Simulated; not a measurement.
# B2Na6Se6, r2SCAN: a self-consistent calculation at fixed positions

Program: an electronic-structure code (development build), plane waves with its own PAW datasets. The cell is a slab in vacuum. It was generated, and needn't be a real material.

## Input

Lengths are in Å, energies in eV and positions fractional. Keys for the starting density, mixing and convergence are left out.

```yaml
crystal:
  lattice:
    - [6.921728, 0.0, 0.0]
    - [-3.596281, 5.986437, 0.0]
    - [0.0, 0.0, 23.04117014]
  atoms:
    - { symbol: B, position: [0.184438, 0.458901, 0.62659151] }
    - { symbol: B, position: [0.177684, 0.096156, 0.45271802] }
    - { symbol: Na, position: [0.823203, 0.13264, 0.54098159] }
    - { symbol: Na, position: [0.850589, 0.139724, 0.36927515] }
    - { symbol: Na, position: [0.540552, 0.439919, 0.53840384] }
    - { symbol: Na, position: [0.241438, 0.744073, 0.37441505] }
    - { symbol: Se, position: [0.945536, 0.497432, 0.61159954] }
    - { symbol: Se, position: [0.46316, 0.085383, 0.45901557] }
    - { symbol: Na, position: [0.585241, 0.465223, 0.36890488] }
    - { symbol: Na, position: [0.230218, 0.841707, 0.53649074] }
    - { symbol: Se, position: [0.510495, 0.719325, 0.63109513] }
    - { symbol: Se, position: [0.234175, 0.186268, 0.621292] }
    - { symbol: Se, position: [0.907146, 0.84802, 0.45772882] }
    - { symbol: Se, position: [0.209525, 0.402734, 0.46897049] }
kpoints:
  mp_grid: { grid: [3, 3, 1], shift: [0.0, 0.5, 0.0] }
magnetization:
  spin_polarized: false
scf:
  occupations: { method: fermi_dirac, width: 0.0101 }
  lower_state_search: "off"
hamiltonian:
  pseudopotentials: { kind: paw }
  xc: r2scan
efield:
  axis: 3
  dipole_correction: true
  amplitude: -0.04
basis:
  ecutwfc: 500
```

## Result

- Free energy: -42119.6878 eV per cell, -3008.5491 eV per atom (its zero depends on the PAW datasets)
- Energy extrapolated to zero smearing: -42119.6845 eV per cell
- Valence electrons: 156
- k-points at the start of the run: 5
- Spin: not polarised

Electrons near each atom are the smooth valence density's integral over a sphere (radii in Å: B 1.15, Na 1.40, Se 1.40). The spheres may overlap, only waves up to 11 Å⁻¹ are summed, and the values aren't ionic charges.

| Atom | Electrons |
|---|---|
| B 1 | 2.89 |
| B 2 | 3.10 |
| Na 3 | 8.26 |
| Na 4 | 8.17 |
| Na 5 | 8.34 |
| Na 6 | 8.18 |
| Se 7 | 15.26 |
| Se 8 | 15.25 |
| Na 9 | 8.16 |
| Na 10 | 8.42 |
| Se 11 | 14.95 |
| Se 12 | 14.96 |
| Se 13 | 15.37 |
| Se 14 | 15.12 |

Long-wave Fourier components of the smooth valence density, as its integral over the cell times exp(-iG·r), in electrons:

| h k l | d, Å | Re | Im |
|---|---|---|---|
| 0 0 1 | 23.041 | -130 | 10.0 |
| 0 0 2 | 11.521 | 67.5 | -12.4 |
| 0 0 3 | 7.680 | -4.18 | 4.09 |
| 1 -1 0 | 6.051 | 6.83 | 4.18 |
| 0 1 0 | 5.986 | -3.73 | -7.31 |
| 1 0 0 | 5.933 | -0.68 | -18.4 |
| 1 -1 1 | 5.852 | -11.5 | 1.98 |
| 1 -1 -1 | 5.852 | -0.50 | -3.89 |
| 0 1 1 | 5.794 | -0.83 | -2.22 |
| 0 1 -1 | 5.794 | 0.82 | 17.4 |
| 0 0 4 | 5.760 | -28.8 | 11.3 |
| 1 0 1 | 5.746 | 6.38 | 15.8 |
| 1 0 -1 | 5.746 | -7.59 | 16.2 |
| 1 -1 2 | 5.357 | 11.4 | -7.81 |

This state isn't known to be the ground state.
